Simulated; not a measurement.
# Bi2Te2S, a composed functional: a self-consistent calculation at fixed positions

Program: an electronic-structure code (development build), plane waves with its own PAW datasets. The cell is strained, with displaced atoms. It was generated, and needn't be a real material.

## Input

Lengths are in Å, energies in eV and positions fractional. Keys for the starting density, mixing and convergence are left out.

```yaml
crystal:
  lattice:
    - [-0.001462, -2.19488, 3.676312]
    - [0.905978, -2.019083, -3.686554]
    - [10.37565, 0.012372, 0.003299]
  atoms:
    - { symbol: Bi, position: [0.594546, 0.168712, 0.149874] }
    - { symbol: Bi, position: [0.356947, 0.742039, 0.826882] }
    - { symbol: Te, position: [0.231061, 0.457355, 0.369378] }
    - { symbol: Te, position: [0.757032, 0.586384, 0.631595] }
    - { symbol: S, position: [0.027564, 0.963028, 0.007933] }
kpoints:
  mp_grid: { grid: [5, 5, 2], shift: [0.5, 0.0, 0.0] }
magnetization:
  spin_polarized: false
scf:
  occupations: { method: fermi_dirac, width: 0.0132 }
  lower_state_search: "off"
hamiltonian:
  pseudopotentials: { kind: paw }
  xc: { exchange: { rpw86: 0.13, pbe: 0.87 }, correlation: lyp }
basis:
  ecutwfc: 420
```

## Result

- Free energy: -39654.6131 eV per cell, -7930.9226 eV per atom (its zero depends on the PAW datasets)
- Energy extrapolated to zero smearing: -39654.6131 eV per cell
- Valence electrons: 68
- k-points at the start of the run: 26
- Spin: not polarised

Electrons near each atom are the smooth valence density's integral over a sphere (radii in Å: Bi 1.40, Te 1.40, S 1.32). The spheres may overlap, only waves up to 11 Å⁻¹ are summed, and the values aren't ionic charges.

| Atom | Electrons |
|---|---|
| Bi 1 | 12.66 |
| Bi 2 | 12.67 |
| Te 3 | 14.00 |
| Te 4 | 14.00 |
| S 5 | 5.28 |

Long-wave Fourier components of the smooth valence density, as its integral over the cell times exp(-iG·r), in electrons:

| h k l | d, Å | Re | Im |
|---|---|---|---|
| 0 0 1 | 10.069 | -0.33 | 0.82 |
| 0 0 2 | 5.035 | -7.65 | -1.82 |
| 0 1 1 | 3.707 | -1.83 | -4.98 |
| 1 0 0 | 3.691 | -8.50 | -2.65 |
| 1 -1 0 | 3.682 | -5.46 | 1.81 |
| 0 1 0 | 3.624 | -12.3 | 4.70 |
| 1 0 1 | 3.611 | -10.2 | -0.58 |
| 1 -1 -1 | 3.605 | -15.4 | -4.80 |
| 0 0 3 | 3.356 | 2.35 | -4.43 |
| 0 1 2 | 3.349 | -2.92 | -8.01 |
| 1 0 -1 | 3.337 | 0.21 | -1.15 |
| 1 -1 1 | 3.328 | -3.33 | 1.18 |
| 0 1 -1 | 3.175 | 36.0 | 1.62 |
| 1 0 2 | 3.166 | 37.0 | 4.34 |

This state isn't known to be the ground state.
